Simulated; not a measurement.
# Cu2Pt2SnTaO3, a composed functional: a self-consistent calculation at fixed positions

Program: an electronic-structure code (development build), plane waves with its own PAW datasets. The cell is a stack of two films. It was generated, and needn't be a real material.

## Input

Lengths are in Å, energies in eV and positions fractional. Keys for the starting density, mixing and convergence are left out.

```yaml
crystal:
  lattice:
    - [3.918657, 0.026922, 0.026902]
    - [0.045121, 3.974066, -0.006716]
    - [0.08334, -0.021192, 12.240446]
  atoms:
    - { symbol: Cu, position: [0.95898, 0.197454, 0.077643] }
    - { symbol: Cu, position: [0.931367, 0.171729, 0.395208] }
    - { symbol: Pt, position: [0.484147, 0.665345, 0.237458] }
    - { symbol: Pt, position: [0.446138, 0.646967, 0.544511] }
    - { symbol: Sn, position: [0.954352, 0.836278, 0.741502] }
    - { symbol: Ta, position: [0.467104, 0.312354, 0.922539] }
    - { symbol: O, position: [0.452009, 0.314864, 0.750541] }
    - { symbol: O, position: [0.959956, 0.319885, 0.920339] }
    - { symbol: O, position: [0.458426, 0.860542, 0.917934] }
kpoints:
  mp_grid: { grid: [5, 5, 2], shift: [0.5, 0.5, 0.0] }
magnetization:
  spin_polarized: false
scf:
  occupations: { method: fermi_dirac }
  lower_state_search: "off"
hamiltonian:
  pseudopotentials: { kind: paw }
  xc:
    exchange: { pbe: { weight: 1.0, kappa: 0.451, mu: 0.1307 } }
    correlation: { pbe: { weight: 1.0, beta: 0.0843 } }
basis:
  ecutwfc: 420
```

## Result

- Free energy: -55273.2586 eV per cell, -6141.4732 eV per atom (its zero depends on the PAW datasets)
- Energy extrapolated to zero smearing: -55273.1907 eV per cell
- Valence electrons: 119
- k-points at the start of the run: 26
- Spin: not polarised

Electrons near each atom are the smooth valence density's integral over a sphere (radii in Å: Cu 1.40, Pt 1.40, Sn 1.40, Ta 1.40, O 0.95). The spheres may overlap, only waves up to 11 Å⁻¹ are summed, and the values aren't ionic charges.

| Atom | Electrons |
|---|---|
| Cu 1 | 18.22 |
| Cu 2 | 17.77 |
| Pt 3 | 16.39 |
| Pt 4 | 16.47 |
| Sn 5 | 11.86 |
| Ta 6 | 11.91 |
| O 7 | 5.47 |
| O 8 | 5.79 |
| O 9 | 5.77 |

Long-wave Fourier components of the smooth valence density, as its integral over the cell times exp(-iG·r), in electrons:

| h k l | d, Å | Re | Im |
|---|---|---|---|
| 0 0 1 | 12.239 | 6.78 | -1.96 |
| 0 0 2 | 6.120 | 6.51 | 8.56 |
| 0 0 3 | 4.080 | -1.26 | -4.07 |
| 0 1 0 | 3.974 | -0.98 | -11.9 |
| 1 0 0 | 3.918 | 0.75 | 4.58 |
| 0 1 -1 | 3.783 | 10.7 | -18.4 |
| 0 1 1 | 3.776 | -3.56 | -19.3 |
| 1 0 1 | 3.746 | 10.9 | -5.21 |
| 1 0 -1 | 3.716 | -0.03 | 6.66 |
| 0 1 -2 | 3.338 | -13.7 | -26.6 |
| 0 1 2 | 3.327 | 15.3 | -14.9 |
| 1 0 2 | 3.320 | 2.54 | 1.95 |
| 1 0 -2 | 3.279 | 9.87 | -2.47 |
| 0 0 4 | 3.060 | 3.04 | 2.77 |

This state isn't known to be the ground state.
